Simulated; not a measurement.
# CaSnO6B2, r2SCAN with spin-orbit coupling: a self-consistent calculation at fixed positions

Program: an electronic-structure code (development build), plane waves with its own PAW datasets. The cell is a crystal's, with a point defect. It was generated, and needn't be a real material. It carries a charge of -1 e.

## Input

Lengths are in Å, energies in eV and positions fractional. Keys for the starting density, mixing and convergence are left out.

```yaml
crystal:
  lattice:
    - [2.542458, 4.264681, 0.012774]
    - [-2.490092, 4.234448, -0.028039]
    - [-2.462518, 1.391678, 5.455087]
  atoms:
    - { symbol: Ca, position: [0.022105, 0.982172, 0.029978] }
    - { symbol: Sn, position: [0.484743, 0.020964, 0.490057] }
    - { symbol: O, position: [0.252447, 0.504067, 0.689436] }
    - { symbol: B, position: [0.776296, 0.47115, 0.274694] }
    - { symbol: O, position: [0.505676, 0.266598, 0.706254] }
    - { symbol: B, position: [0.285732, 0.75681, 0.717359] }
    - { symbol: O, position: [0.941994, 0.563333, 0.720338] }
    - { symbol: O, position: [0.490232, 0.73988, 0.292583] }
    - { symbol: O, position: [0.759303, 0.219589, 0.263858] }
    - { symbol: O, position: [0.012608, 0.477514, 0.2725] }
kpoints:
  mp_grid: { grid: [4, 5, 4], shift: [0.0, 0.5, 0.5] }
magnetization:
  noncollinear: true
  spin_orbit: true
scf:
  occupations: { method: fermi_dirac }
hamiltonian:
  pseudopotentials: { kind: paw_fr }
  xc: r2scan
total_charge: -1
basis:
  ecutwfc: 500
```

## Result

- Free energy: -11557.7860 eV per cell, -1155.7786 eV per atom (its zero depends on the PAW datasets)
- Energy extrapolated to zero smearing: -11557.7425 eV per cell
- Valence electrons: 67
- k-points at the start of the run: 40
- Spin: spinor wavefunctions, with every site's spin moment under 0.01 μB

Electrons near each atom are the smooth valence density's integral over a sphere (radii in Å: Ca 1.40, Sn 1.40, O 0.95, B 1.15). The spheres may overlap, only waves up to 11 Å⁻¹ are summed, and the values aren't ionic charges.

| Atom | Electrons |
|---|---|
| Ca 1 | 8.62 |
| Sn 2 | 12.54 |
| O 3 | 6.55 |
| B 4 | 6.43 |
| O 5 | 6.28 |
| B 6 | 3.59 |
| O 7 | 5.75 |
| O 8 | 5.90 |
| O 9 | 6.00 |
| O 10 | 6.13 |

Long-wave Fourier components of the smooth valence density, as the integral over the cell of the density times exp(-iG·r), in electrons:

| h k l | d, Å | Re | Im |
|---|---|---|---|
| 0 0 1 | 5.478 | -11.6 | -2.75 |
| 1 0 0 | 4.221 | -3.23 | -0.57 |
| 0 1 1 | 4.150 | 0.39 | -3.34 |
| 1 1 0 | 4.118 | -4.51 | 2.86 |
| 0 1 0 | 3.840 | 0.52 | -2.15 |
| 1 0 -1 | 3.827 | 7.21 | 3.13 |
| 1 1 1 | 3.769 | 1.77 | -5.42 |
| 1 0 1 | 3.006 | 22.9 | -0.59 |
| 1 1 -1 | 2.959 | 26.7 | 1.70 |
| 0 1 2 | 2.949 | 22.6 | 3.46 |
| 0 0 2 | 2.739 | -12.0 | -3.36 |
| 0 1 -1 | 2.633 | 0.39 | 5.61 |
| 1 0 -2 | 2.608 | 0.07 | -1.00 |
| 1 1 2 | 2.595 | 5.92 | -3.75 |

A later search on this cell and these settings reached a lower state, so the state above isn't the ground state.
